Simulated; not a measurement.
# Mn2Cl4, PBE +U: a self-consistent calculation at fixed positions

Program: an electronic-structure code (development build), plane waves with its own PAW datasets. The cell is a known structure type with other elements put in, at an estimated volume. It was generated, and needn't be a real material.

## Input

Lengths are in Å, energies in eV and positions fractional. Keys for the starting density, mixing and convergence are left out.

```yaml
crystal:
  lattice:
    - [5.89637358, 0.0, 0.0]
    - [0.0, 5.89637358, 0.0]
    - [0.0, 0.0, 3.87599106]
  atoms:
    - { symbol: Mn, position: [0.0, 0.0, 0.0], spin: 5.0 }
    - { symbol: Mn, position: [0.5, 0.5, 0.5], spin: -5.0 }
    - { symbol: Cl, position: [0.304, 0.304, 0.0] }
    - { symbol: Cl, position: [0.696, 0.696, 0.0] }
    - { symbol: Cl, position: [0.804, 0.196, 0.5] }
    - { symbol: Cl, position: [0.196, 0.804, 0.5] }
kpoints:
  mp_grid: { grid: [3, 3, 5], shift: [0.0, 0.0, 0.0] }
magnetization:
  spin_polarized: true
scf:
  occupations: { method: fermi_dirac }
hamiltonian:
  pseudopotentials: { kind: paw }
  xc: pbe
  hubbard:
    projectors: all-electron-ortho-atomic
    sites: [{ species: Mn, l: d, u_eff: 2.02 }]
basis:
  ecutwfc: 420
```

## Result

- Free energy: -12121.3253 eV per cell, -2020.2209 eV per atom (its zero depends on the PAW datasets)
- Energy extrapolated to zero smearing: -12121.3253 eV per cell
- Valence electrons: 58
- k-points at the start of the run: 12
- Spin: collinear
- Total spin moment of the cell: about 0.0 μB

Electrons near each atom are the smooth valence density's integral over a sphere (radii in Å: Mn 1.40, Cl 1.28). The spheres may overlap, only waves up to 11 Å⁻¹ are summed, and the values aren't ionic charges. The spin moments are the program's own, from other spheres that don't overlap.

| Atom | Electrons | Spin moment, μB |
|---|---|---|
| Mn 1 | 13.85 | 4.41 |
| Mn 2 | 13.85 | -4.41 |
| Cl 3 | 6.27 | -0.02 |
| Cl 4 | 6.27 | -0.02 |
| Cl 5 | 6.27 | 0.02 |
| Cl 6 | 6.27 | 0.02 |

Long-wave Fourier components of the smooth valence density, as its integral over the cell times exp(-iG·r), in electrons:

| h k l | d, Å | Re | Im |
|---|---|---|---|
| 1 1 0 | 4.169 | 25.9 | 0.00 |
| 1 -1 0 | 4.169 | 25.9 | 0.00 |
| 0 1 1 | 3.239 | 16.2 | 0.00 |
| 0 1 -1 | 3.239 | 16.2 | 0.00 |
| 1 0 1 | 3.239 | 16.2 | 0.00 |
| 1 0 -1 | 3.239 | 16.2 | 0.00 |
| 0 2 0 | 2.948 | 9.78 | 0.00 |
| 2 0 0 | 2.948 | 9.78 | 0.00 |
| 1 1 1 | 2.839 | -11.5 | 0.00 |
| 1 1 -1 | 2.839 | -11.5 | 0.00 |
| 1 -1 1 | 2.839 | 11.5 | 0.00 |
| 1 -1 -1 | 2.839 | 11.5 | 0.00 |
| 1 2 0 | 2.637 | 6.78 | 0.00 |
| 1 -2 0 | 2.637 | -6.78 | 0.00 |

This state isn't known to be the ground state.
